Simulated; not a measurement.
# Si2As2Ta, a composed functional: a self-consistent calculation at fixed positions

Program: an electronic-structure code (development build), plane waves with its own PAW datasets. The cell is a crystal's, with a point defect. It was generated, and needn't be a real material.

## Input

Lengths are in Å, energies in eV and positions fractional. Keys for the starting density, mixing and convergence are left out.

```yaml
crystal:
  lattice:
    - [3.454138, 0.03884, 0.058386]
    - [0.03884, 3.493093, -0.049779]
    - [0.131107, -0.111778, 7.842863]
  atoms:
    - { symbol: Si, position: [0.978332, 0.013245, 0.003597] }
    - { symbol: Si, position: [0.45358, 0.579466, 0.981442] }
    - { symbol: As, position: [0.450826, 0.981199, 0.614311] }
    - { symbol: As, position: [0.920538, 0.502759, 0.412582] }
    - { symbol: Ta, position: [0.055709, 0.511127, 0.738473] }
kpoints:
  mp_grid: { grid: [5, 5, 3], shift: [0.5, 0.5, 0.5] }
magnetization:
  spin_polarized: false
scf:
  occupations: { method: fermi_dirac }
  lower_state_search: "off"
hamiltonian:
  pseudopotentials: { kind: paw }
  xc: { exchange: r2scan, correlation: pbe }
basis:
  ecutwfc: 500
```

## Result

- Free energy: -20945.9963 eV per cell, -4189.1993 eV per atom (its zero depends on the PAW datasets)
- Energy extrapolated to zero smearing: -20945.9551 eV per cell
- Valence electrons: 51
- k-points at the start of the run: 38
- Spin: not polarised

Electrons near each atom are the smooth valence density's integral over a sphere (radii in Å: Si 1.40, As 1.40, Ta 1.40). The spheres may overlap, only waves up to 11 Å⁻¹ are summed, and the values aren't ionic charges.

| Atom | Electrons |
|---|---|
| Si 1 | 3.60 |
| Si 2 | 3.77 |
| As 3 | 14.46 |
| As 4 | 13.81 |
| Ta 5 | 11.59 |

Long-wave Fourier components of the smooth valence density, as its integral over the cell times exp(-iG·r), in electrons:

| h k l | d, Å | Re | Im |
|---|---|---|---|
| 0 0 1 | 7.837 | -16.6 | 13.8 |
| 0 0 2 | 3.918 | 2.01 | -2.05 |
| 0 1 0 | 3.491 | -7.54 | 2.74 |
| 1 0 0 | 3.452 | 6.35 | -1.09 |
| 0 1 -1 | 3.224 | 3.06 | -5.56 |
| 1 0 1 | 3.200 | 6.51 | -6.79 |
| 0 1 1 | 3.155 | 0.44 | 4.46 |
| 1 0 -1 | 3.120 | -7.81 | 2.98 |
| 0 1 -2 | 2.645 | 1.75 | 16.7 |
| 1 0 2 | 2.635 | -9.43 | 18.2 |
| 0 0 3 | 2.612 | 8.11 | -6.34 |
| 0 1 2 | 2.570 | 3.34 | -16.1 |
| 1 0 -2 | 2.547 | 4.36 | -11.2 |
| 1 1 0 | 2.483 | -19.3 | -5.61 |

This state isn't known to be the ground state.
